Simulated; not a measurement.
# Sr2BiSbO6, PBEsol with spin-orbit coupling: a self-consistent calculation at fixed positions

Program: an electronic-structure code (development build), plane waves with its own PAW datasets. The cell is a known structure type with other elements put in, at an estimated volume. It was generated, and needn't be a real material.

## Input

Lengths are in Å, energies in eV and positions fractional. Keys for the starting density, mixing and convergence are left out.

```yaml
crystal:
  lattice:
    - [0.0, 5.97141, 0.0]
    - [2.994168, -2.985705, 4.220691]
    - [3.026006, 2.985705, -4.220691]
  atoms:
    - { symbol: Sr, position: [0.2484, 0.7509, 0.2541] }
    - { symbol: Sr, position: [0.7516, 0.2491, 0.7459] }
    - { symbol: Bi, position: [0.0, 0.0, 0.0] }
    - { symbol: Sb, position: [0.5, 0.5, 0.5] }
    - { symbol: O, position: [0.2685, 0.3197, 0.7827] }
    - { symbol: O, position: [0.7315, 0.6803, 0.2173] }
    - { symbol: O, position: [0.23882, 0.24252, 0.29688] }
    - { symbol: O, position: [0.29318, 0.75748, 0.70312] }
    - { symbol: O, position: [0.76118, 0.75748, 0.70312] }
    - { symbol: O, position: [0.70682, 0.24252, 0.29688] }
kpoints:
  mp_grid: { grid: [4, 4, 4], shift: [0.0, 0.5, 0.0] }
magnetization:
  noncollinear: true
  spin_orbit: true
scf:
  occupations: { method: gaussian, width: 0.0723 }
hamiltonian:
  pseudopotentials: { kind: paw_fr }
  xc: pbesol
basis:
  ecutwfc: 420
```

## Result

- Free energy: -29048.5822 eV per cell, -2904.8582 eV per atom (its zero depends on the PAW datasets)
- Energy extrapolated to zero smearing: -29048.5822 eV per cell
- Valence electrons: 86
- k-points at the start of the run: 20
- Spin: spinor wavefunctions, with every site's spin moment under 0.01 μB

Electrons near each atom are the smooth valence density's integral over a sphere (radii in Å: Sr 1.40, Bi 1.40, Sb 1.40, O 0.95). The spheres may overlap, only waves up to 11 Å⁻¹ are summed, and the values aren't ionic charges.

| Atom | Electrons |
|---|---|
| Sr 1 | 7.95 |
| Sr 2 | 7.95 |
| Bi 3 | 12.83 |
| Sb 4 | 14.06 |
| O 5 | 5.68 |
| O 6 | 5.68 |
| O 7 | 5.68 |
| O 8 | 5.68 |
| O 9 | 5.68 |
| O 10 | 5.68 |

Long-wave Fourier components of the smooth valence density, as the integral over the cell of the density times exp(-iG·r), in electrons:

| h k l | d, Å | Re | Im |
|---|---|---|---|
| 0 0 1 | 4.910 | -4.92 | 0.00 |
| 0 1 0 | 4.893 | -3.95 | 0.00 |
| 1 0 0 | 4.875 | -3.70 | 0.00 |
| 1 -1 1 | 4.875 | -3.70 | 0.00 |
| 1 0 1 | 4.239 | 18.9 | 0.00 |
| 1 -1 0 | 4.239 | 18.9 | 0.00 |
| 0 1 -1 | 4.221 | 18.1 | 0.00 |
| 0 1 1 | 3.010 | 15.5 | 0.00 |
| 1 0 -1 | 2.995 | 17.5 | 0.00 |
| 1 -1 2 | 2.995 | 17.5 | 0.00 |
| 1 1 0 | 2.987 | 17.6 | 0.00 |
| 1 -2 1 | 2.987 | 17.6 | 0.00 |
| 2 -1 1 | 2.986 | 17.0 | 0.00 |
| 1 0 2 | 2.564 | 4.79 | 0.00 |

This state isn't known to be the ground state.
